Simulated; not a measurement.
# Ni2F4, r2SCAN: a self-consistent calculation at fixed positions

Program: an electronic-structure code (development build), plane waves with its own PAW datasets. The cell is a crystal's, with a point defect. It was generated, and needn't be a real material.

## Input

Lengths are in Å, energies in eV and positions fractional. Keys for the starting density, mixing and convergence are left out.

```yaml
crystal:
  lattice:
    - [4.7219, -0.01489, 0.012883]
    - [-0.01489, 4.658601, -0.027996]
    - [0.008542, -0.018563, 3.099749]
  atoms:
    - { symbol: Ni, position: [0.988131, 0.984294, 0.985649] }
    - { symbol: F, position: [0.496133, 0.484876, 0.487034] }
    - { symbol: Ni, position: [0.307761, 0.325006, 0.001409] }
    - { symbol: F, position: [0.183563, 0.805063, 0.509703] }
    - { symbol: F, position: [0.703819, 0.693886, 0.006811] }
    - { symbol: F, position: [0.813315, 0.209866, 0.471686] }
kpoints:
  mp_grid: { grid: [4, 4, 6], shift: [0.0, 0.0, 0.5] }
magnetization:
  spin_polarized: false
scf:
  occupations: { method: methfessel_paxton, width: 0.0295 }
  lower_state_search: "off"
hamiltonian:
  pseudopotentials: { kind: paw }
  xc: r2scan
basis:
  ecutwfc: 500
```

## Result

- Free energy: -14922.5529 eV per cell, -2487.0921 eV per atom (its zero depends on the PAW datasets)
- Energy extrapolated to zero smearing: -14922.5529 eV per cell
- Valence electrons: 64
- k-points at the start of the run: 48
- Spin: not polarised

Electrons near each atom are the smooth valence density's integral over a sphere (radii in Å: Ni 1.38, F 0.96). The spheres may overlap, only waves up to 11 Å⁻¹ are summed, and the values aren't ionic charges.

| Atom | Electrons |
|---|---|
| Ni 1 | 17.86 |
| F 2 | 6.68 |
| Ni 3 | 17.44 |
| F 4 | 6.68 |
| F 5 | 6.66 |
| F 6 | 6.65 |

Long-wave Fourier components of the smooth valence density, as its integral over the cell times exp(-iG·r), in electrons:

| h k l | d, Å | Re | Im |
|---|---|---|---|
| 1 0 0 | 4.722 | 6.90 | -7.44 |
| 0 1 0 | 4.658 | 3.67 | -7.14 |
| 1 -1 0 | 3.327 | 30.7 | -0.06 |
| 1 1 0 | 3.306 | 16.5 | 9.48 |
| 0 0 1 | 3.099 | 16.4 | -0.22 |
| 1 0 1 | 2.598 | 8.69 | -4.56 |
| 0 1 -1 | 2.595 | 8.19 | -6.35 |
| 1 0 -1 | 2.585 | 6.48 | -7.35 |
| 0 1 1 | 2.566 | 5.78 | -3.30 |
| 2 0 0 | 2.361 | -2.87 | 7.16 |
| 0 2 0 | 2.329 | -2.04 | 10.3 |
| 1 -1 1 | 2.282 | 30.6 | 2.25 |
| 1 1 -1 | 2.266 | -13.1 | 7.14 |
| 1 1 1 | 2.256 | -13.7 | 7.89 |

This state isn't known to be the ground state.
